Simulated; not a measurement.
# Sb2HgSe4, a composed functional: a self-consistent calculation at fixed positions

Program: an electronic-structure code (development build), plane waves with its own PAW datasets. The cell is a known structure type with other elements put in, then strained and with its atoms displaced. It was generated, and needn't be a real material.

## Input

Lengths are in Å, energies in eV and positions fractional. Keys for the starting density, mixing and convergence are left out.

```yaml
crystal:
  lattice:
    - [3.0e-05, 6.190626, 0.014251]
    - [6.186733, 3.0e-05, 0.004679]
    - [3.08898, 3.081921, -5.785169]
  atoms:
    - { symbol: Sb, position: [0.752765, 0.257923, 0.498822] }
    - { symbol: Hg, position: [0.000953, 0.980595, 0.006168] }
    - { symbol: Se, position: [0.393096, 0.420635, 0.71214] }
    - { symbol: Se, position: [0.577948, 0.123958, 0.304712] }
    - { symbol: Se, position: [0.843353, 0.848602, 0.744629] }
    - { symbol: Se, position: [0.141939, 0.606448, 0.268032] }
    - { symbol: Sb, position: [0.485883, 0.519341, 0.998567] }
kpoints:
  mp_grid: { grid: [4, 4, 3], shift: [0.0, 0.0, 0.0] }
magnetization:
  spin_polarized: false
scf:
  occupations: { method: tetrahedron }
  lower_state_search: "off"
hamiltonian:
  pseudopotentials: { kind: paw }
  xc: { exchange: slater, correlation: lyp }
basis:
  ecutwfc: 420
```

## Result

- Free energy: -47338.4326 eV per cell, -6762.6332 eV per atom (its zero depends on the PAW datasets)
- Valence electrons: 114
- k-points at the start of the run: 26
- Spin: not polarised

Electrons near each atom are the smooth valence density's integral over a sphere (radii in Å: Sb 1.40, Hg 1.40, Se 1.40). The spheres may overlap, only waves up to 11 Å⁻¹ are summed, and the values aren't ionic charges.

| Atom | Electrons |
|---|---|
| Sb 1 | 13.18 |
| Hg 2 | 18.45 |
| Se 3 | 14.92 |
| Se 4 | 14.94 |
| Se 5 | 15.06 |
| Se 6 | 15.07 |
| Sb 7 | 13.22 |

Long-wave Fourier components of the smooth valence density, as its integral over the cell times exp(-iG·r), in electrons:

| h k l | d, Å | Re | Im |
|---|---|---|---|
| 0 0 1 | 5.795 | 7.09 | -0.12 |
| 1 0 0 | 5.471 | -1.79 | 9.72 |
| 0 1 0 | 5.461 | -1.08 | -5.15 |
| 0 1 1 | 5.454 | 0.29 | 16.2 |
| 1 0 1 | 5.450 | 2.40 | -13.5 |
| 1 1 1 | 4.376 | 16.8 | -3.27 |
| 1 -1 0 | 4.376 | 16.0 | 1.81 |
| 1 1 0 | 3.499 | 30.3 | 45.9 |
| 1 -1 -1 | 3.496 | 38.3 | -44.2 |
| 1 -1 1 | 3.488 | 32.2 | 45.9 |
| 1 1 2 | 3.485 | 32.4 | -45.3 |
| 1 0 -1 | 3.284 | 14.7 | -9.13 |
| 0 1 -1 | 3.279 | 9.28 | 17.4 |
| 0 1 2 | 3.275 | 10.0 | -5.60 |

This state isn't known to be the ground state.
